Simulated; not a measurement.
# F6Ni2, PBEsol: a self-consistent calculation at fixed positions

Program: an electronic-structure code (development build), plane waves with its own PAW datasets. The cell is a known structure type with other elements put in, at an estimated volume. It was generated, and needn't be a real material.

## Input

Lengths are in Å, energies in eV and positions fractional. Keys for the starting density, mixing and convergence are left out.

```yaml
crystal:
  lattice:
    - [2.159907, -1.545204, -3.906411]
    - [0.0, 2.655713, -3.906411]
    - [3.005341, 1.545204, 3.906411]
  atoms:
    - { symbol: F, position: [0.917, 0.583, 0.75] }
    - { symbol: F, position: [0.25, 0.917, 0.75] }
    - { symbol: F, position: [0.583, 0.25, 0.75] }
    - { symbol: F, position: [0.083, 0.417, 0.25] }
    - { symbol: F, position: [0.75, 0.083, 0.25] }
    - { symbol: F, position: [0.417, 0.75, 0.25] }
    - { symbol: Ni, position: [0.0, 0.0, 0.0] }
    - { symbol: Ni, position: [0.5, 0.5, 0.5] }
kpoints:
  mp_grid: { grid: [5, 5, 4], shift: [0.5, 0.5, 0.0] }
magnetization:
  spin_polarized: true
  magnetic_field: -12.86
scf:
  occupations: { method: fermi_dirac }
hamiltonian:
  pseudopotentials: { kind: paw }
  xc: pbesol
basis:
  ecutwfc: 420
```

## Result

- Free energy: -16408.1095 eV per cell, -2051.0137 eV per atom (its zero depends on the PAW datasets)
- Energy extrapolated to zero smearing: -16408.0530 eV per cell
- Valence electrons: 78
- k-points at the start of the run: 33
- Spin: collinear
- Total spin moment of the cell: about -2.1 μB

Electrons near each atom are the smooth valence density's integral over a sphere (radii in Å: F 0.96, Ni 1.38). The spheres may overlap, only waves up to 11 Å⁻¹ are summed, and the values aren't ionic charges. The spin moments are the program's own, from other spheres that don't overlap.

| Atom | Electrons | Spin moment, μB |
|---|---|---|
| F 1 | 6.64 | -0.07 |
| F 2 | 6.64 | -0.07 |
| F 3 | 6.64 | -0.07 |
| F 4 | 6.64 | -0.07 |
| F 5 | 6.64 | -0.07 |
| F 6 | 6.64 | -0.07 |
| Ni 7 | 18.13 | -0.83 |
| Ni 8 | 18.13 | -0.83 |

Long-wave Fourier components of the smooth valence density, as its integral over the cell times exp(-iG·r), in electrons:

| h k l | d, Å | Re | Im |
|---|---|---|---|
| 1 1 0 | 3.474 | 28.2 | 0.00 |
| 0 1 -1 | 3.474 | 28.2 | 0.00 |
| 1 0 -1 | 3.474 | 28.2 | 0.00 |
| 0 1 1 | 2.564 | 24.6 | 0.00 |
| 1 0 1 | 2.564 | 24.6 | 0.00 |
| 1 1 -2 | 2.564 | 24.6 | 0.00 |
| 2 1 -1 | 2.362 | 9.65 | 0.00 |
| 1 2 -1 | 2.362 | 9.65 | 0.00 |
| 1 -1 0 | 2.362 | 9.65 | 0.00 |
| 0 0 2 | 2.193 | -3.54 | 0.00 |
| 2 1 0 | 2.080 | -21.3 | 0.00 |
| 1 2 0 | 2.080 | 21.3 | 0.00 |
| 1 2 -2 | 2.080 | -21.3 | 0.00 |
| 1 -1 1 | 2.080 | 21.3 | 0.00 |

This state isn't known to be the ground state.
